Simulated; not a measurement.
# Lu2Fe4O8, PBE +U: a self-consistent calculation at fixed positions

Program: an electronic-structure code (development build), plane waves with its own PAW datasets. The cell is a slab in vacuum. It was generated, and needn't be a real material.

## Input

Lengths are in Å, energies in eV and positions fractional. Keys for the starting density, mixing and convergence are left out.

```yaml
crystal:
  lattice:
    - [8.856614, 0.0, 0.0]
    - [-0.683935, 3.461042, 0.0]
    - [0.0, 0.0, 18.331353]
  atoms:
    - { symbol: Lu, position: [0.020097, 0.803723, 0.072229] }
    - { symbol: Lu, position: [0.043545, 0.28463, 0.255939] }
    - { symbol: Fe, position: [0.695659, 0.077346, 0.042783] }
    - { symbol: Fe, position: [0.719803, 0.587633, 0.21249] }
    - { symbol: Fe, position: [0.39855, 0.544971, 0.129784] }
    - { symbol: Fe, position: [0.409417, 0.007842, 0.289052] }
    - { symbol: O, position: [0.397499, 0.929209, 0.053708] }
    - { symbol: O, position: [0.452265, 0.524362, 0.239425] }
    - { symbol: O, position: [0.624388, 0.610144, 0.09751] }
    - { symbol: O, position: [0.669187, 0.066288, 0.251807] }
    - { symbol: O, position: [0.905264, 0.235737, 0.025133] }
    - { symbol: O, position: [0.909881, 0.636354, 0.198387] }
    - { symbol: O, position: [0.159101, 0.355717, 0.143866] }
    - { symbol: O, position: [0.195252, 0.804488, 0.289851] }
kpoints:
  mp_grid: { grid: [2, 5, 1], shift: [0.5, 0.5, 0.0] }
magnetization:
  spin_polarized: false
scf:
  occupations: { method: fermi_dirac }
  lower_state_search: "off"
hamiltonian:
  pseudopotentials: { kind: paw }
  xc: pbe
  hubbard: { projectors: atomic, sites: [{ species: Fe, l: d, u_eff: 5.23 }] }
basis:
  ecutwfc: 420
```

## Result

- Free energy: -51907.3722 eV per cell, -3707.6694 eV per atom (its zero depends on the PAW datasets)
- Energy extrapolated to zero smearing: -51907.2978 eV per cell
- Valence electrons: 162
- k-points at the start of the run: 5
- Spin: not polarised

Electrons near each atom are the smooth valence density's integral over a sphere (radii in Å: Lu 1.40, Fe 1.40, O 0.95). The spheres may overlap, only waves up to 11 Å⁻¹ are summed, and the values aren't ionic charges.

| Atom | Electrons |
|---|---|
| Lu 1 | 22.75 |
| Lu 2 | 22.93 |
| Fe 3 | 15.53 |
| Fe 4 | 16.36 |
| Fe 5 | 15.46 |
| Fe 6 | 15.54 |
| O 7 | 5.41 |
| O 8 | 5.60 |
| O 9 | 5.57 |
| O 10 | 5.54 |
| O 11 | 5.72 |
| O 12 | 5.79 |
| O 13 | 5.60 |
| O 14 | 5.66 |

Eigenvalues of the Hubbard occupation matrices (for one spin):

- Fe 3 3d: 0.14 0.24 0.97 0.99 0.99
- Fe 4 3d: 0.27 0.43 0.74 0.98 0.99
- Fe 5 3d: 0.16 0.31 0.88 0.99 0.99
- Fe 6 3d: 0.14 0.26 0.97 0.99 0.99

Long-wave Fourier components of the smooth valence density, as its integral over the cell times exp(-iG·r), in electrons:

| h k l | d, Å | Re | Im |
|---|---|---|---|
| 0 0 1 | 18.331 | 68.0 | -116 |
| 0 0 2 | 9.166 | -34.7 | -57.9 |
| 1 0 0 | 8.689 | 10.5 | 2.49 |
| 1 0 1 | 7.851 | 3.71 | 8.19 |
| 1 0 -1 | 7.851 | 13.8 | 17.6 |
| 1 0 2 | 6.306 | 12.2 | 7.19 |
| 1 0 -2 | 6.306 | -5.51 | 18.1 |
| 0 0 3 | 6.111 | 5.76 | 5.76 |
| 1 0 3 | 4.998 | 5.93 | -1.11 |
| 1 0 -3 | 4.998 | 2.24 | -0.87 |
| 0 0 4 | 4.583 | 35.3 | -41.1 |
| 2 0 0 | 4.344 | 24.6 | -4.44 |
| 2 0 1 | 4.227 | 5.86 | -20.0 |
| 2 0 -1 | 4.227 | 13.4 | 15.5 |

This state isn't known to be the ground state.
